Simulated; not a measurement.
# Li6Rh6Sn24, r2SCAN: a self-consistent calculation at fixed positions

Program: an electronic-structure code (development build), plane waves with its own PAW datasets. The cell is a slab in vacuum. It was generated, and needn't be a real material.

## Input

Lengths are in Å, energies in eV and positions fractional. Keys for the starting density, mixing and convergence are left out.

```yaml
crystal:
  lattice:
    - [6.379428, 0.0, 0.0]
    - [3.053025, -6.641225, 0.0]
    - [0.0, 0.0, 29.731706]
  atoms:
    - { symbol: Li, position: [0.963891, 0.931287, 0.02434] }
    - { symbol: Li, position: [0.674041, 0.494206, 0.209492] }
    - { symbol: Li, position: [0.378298, 0.033377, 0.405515] }
    - { symbol: Li, position: [0.333179, 0.221738, 0.11973] }
    - { symbol: Li, position: [0.027171, 0.773745, 0.309114] }
    - { symbol: Li, position: [0.737895, 0.313902, 0.496907] }
    - { symbol: Rh, position: [0.133873, 0.601662, 0.066644] }
    - { symbol: Rh, position: [0.857271, 0.118226, 0.257795] }
    - { symbol: Rh, position: [0.540756, 0.67707, 0.447031] }
    - { symbol: Rh, position: [0.492368, 0.850434, 0.162223] }
    - { symbol: Rh, position: [0.222412, 0.380633, 0.356148] }
    - { symbol: Rh, position: [0.907743, 0.950677, 0.543346] }
    - { symbol: Sn, position: [0.517432, 0.510647, 0.12068] }
    - { symbol: Sn, position: [0.20772, 0.064533, 0.31387] }
    - { symbol: Sn, position: [0.932599, 0.5992, 0.504949] }
    - { symbol: Sn, position: [0.497807, 0.219751, 0.026987] }
    - { symbol: Sn, position: [0.183437, 0.782917, 0.217501] }
    - { symbol: Sn, position: [0.893752, 0.315393, 0.407711] }
    - { symbol: Sn, position: [0.926368, 0.345448, 0.059969] }
    - { symbol: Sn, position: [0.640527, 0.870605, 0.252403] }
    - { symbol: Sn, position: [0.357216, 0.403678, 0.43899] }
    - { symbol: Sn, position: [0.974636, 0.587402, 0.156731] }
    - { symbol: Sn, position: [0.669461, 0.157158, 0.344319] }
    - { symbol: Sn, position: [0.375465, 0.695858, 0.535875] }
    - { symbol: Sn, position: [0.686895, 0.842317, 0.081457] }
    - { symbol: Sn, position: [0.384472, 0.382725, 0.270916] }
    - { symbol: Sn, position: [0.06784, 0.93705, 0.460304] }
    - { symbol: Sn, position: [0.711604, 0.112553, 0.173213] }
    - { symbol: Sn, position: [0.425115, 0.658522, 0.366217] }
    - { symbol: Sn, position: [0.123031, 0.2097, 0.556848] }
    - { symbol: Sn, position: [0.43581, 0.676762, 0.018234] }
    - { symbol: Sn, position: [0.155219, 0.207409, 0.210268] }
    - { symbol: Sn, position: [0.871381, 0.750888, 0.398208] }
    - { symbol: Sn, position: [0.135794, 0.917746, 0.111448] }
    - { symbol: Sn, position: [0.807568, 0.490693, 0.305849] }
    - { symbol: Sn, position: [0.537305, 0.017216, 0.495756] }
kpoints:
  mp_grid: { grid: [3, 3, 1], shift: [0.5, 0.5, 0.0] }
magnetization:
  spin_polarized: false
scf:
  occupations: { method: fermi_dirac, width: 0.0274 }
  lower_state_search: "off"
hamiltonian:
  pseudopotentials: { kind: paw }
  xc: r2scan
basis:
  ecutwfc: 500
```

## Result

- Free energy: -184654.2455 eV per cell, -5129.2846 eV per atom (its zero depends on the PAW datasets)
- Energy extrapolated to zero smearing: -184654.2259 eV per cell
- Valence electrons: 456
- k-points at the start of the run: 5
- Spin: not polarised

Electrons near each atom are the smooth valence density's integral over a sphere (radii in Å: Li 1.40, Rh 1.40, Sn 1.40). The spheres may overlap, only waves up to 11 Å⁻¹ are summed, and the values aren't ionic charges.

| Atom | Electrons |
|---|---|
| Li 1 | 2.75 |
| Li 2 | 2.86 |
| Li 3 | 2.92 |
| Li 4 | 2.86 |
| Li 5 | 2.85 |
| Li 6 | 2.83 |
| Rh 7 | 16.39 |
| Rh 8 | 16.46 |
| Rh 9 | 16.43 |
| Rh 10 | 16.43 |
| Rh 11 | 16.46 |
| Rh 12 | 16.24 |
| Sn 13 | 12.33 |
| Sn 14 | 12.33 |
| Sn 15 | 12.25 |
| Sn 16 | 12.12 |
| Sn 17 | 12.31 |
| Sn 18 | 12.31 |
| Sn 19 | 12.20 |
| Sn 20 | 12.29 |
| Sn 21 | 12.32 |
| Sn 22 | 12.29 |
| Sn 23 | 12.36 |
| Sn 24 | 12.15 |
| Sn 25 | 12.36 |
| Sn 26 | 12.31 |
| Sn 27 | 12.33 |
| Sn 28 | 12.30 |
| Sn 29 | 12.38 |
| Sn 30 | 12.14 |
| Sn 31 | 12.20 |
| Sn 32 | 12.31 |
| Sn 33 | 12.27 |
| Sn 34 | 12.35 |
| Sn 35 | 12.30 |
| Sn 36 | 12.30 |

Long-wave Fourier components of the smooth valence density, as its integral over the cell times exp(-iG·r), in electrons:

| h k l | d, Å | Re | Im |
|---|---|---|---|
| 0 0 1 | 29.732 | -59.0 | -240 |
| 0 0 2 | 14.866 | 49.1 | -24.3 |
| 0 0 3 | 9.911 | -40.7 | -50.3 |
| 0 0 4 | 7.433 | 23.9 | -41.1 |
| 0 1 0 | 6.641 | 2.49 | 21.3 |
| 0 1 1 | 6.481 | -10.1 | 7.07 |
| 0 1 -1 | 6.481 | -7.55 | 4.90 |
| 0 1 2 | 6.064 | 10.9 | 10.8 |
| 0 1 -2 | 6.064 | -46.2 | 58.8 |
| 0 0 5 | 5.946 | -18.6 | -5.59 |
| 1 0 0 | 5.796 | -0.09 | -6.81 |
| 1 1 0 | 5.704 | 11.0 | 1.28 |
| 1 0 1 | 5.689 | -14.7 | 4.55 |
| 1 0 -1 | 5.689 | -18.5 | -7.33 |

This state isn't known to be the ground state.
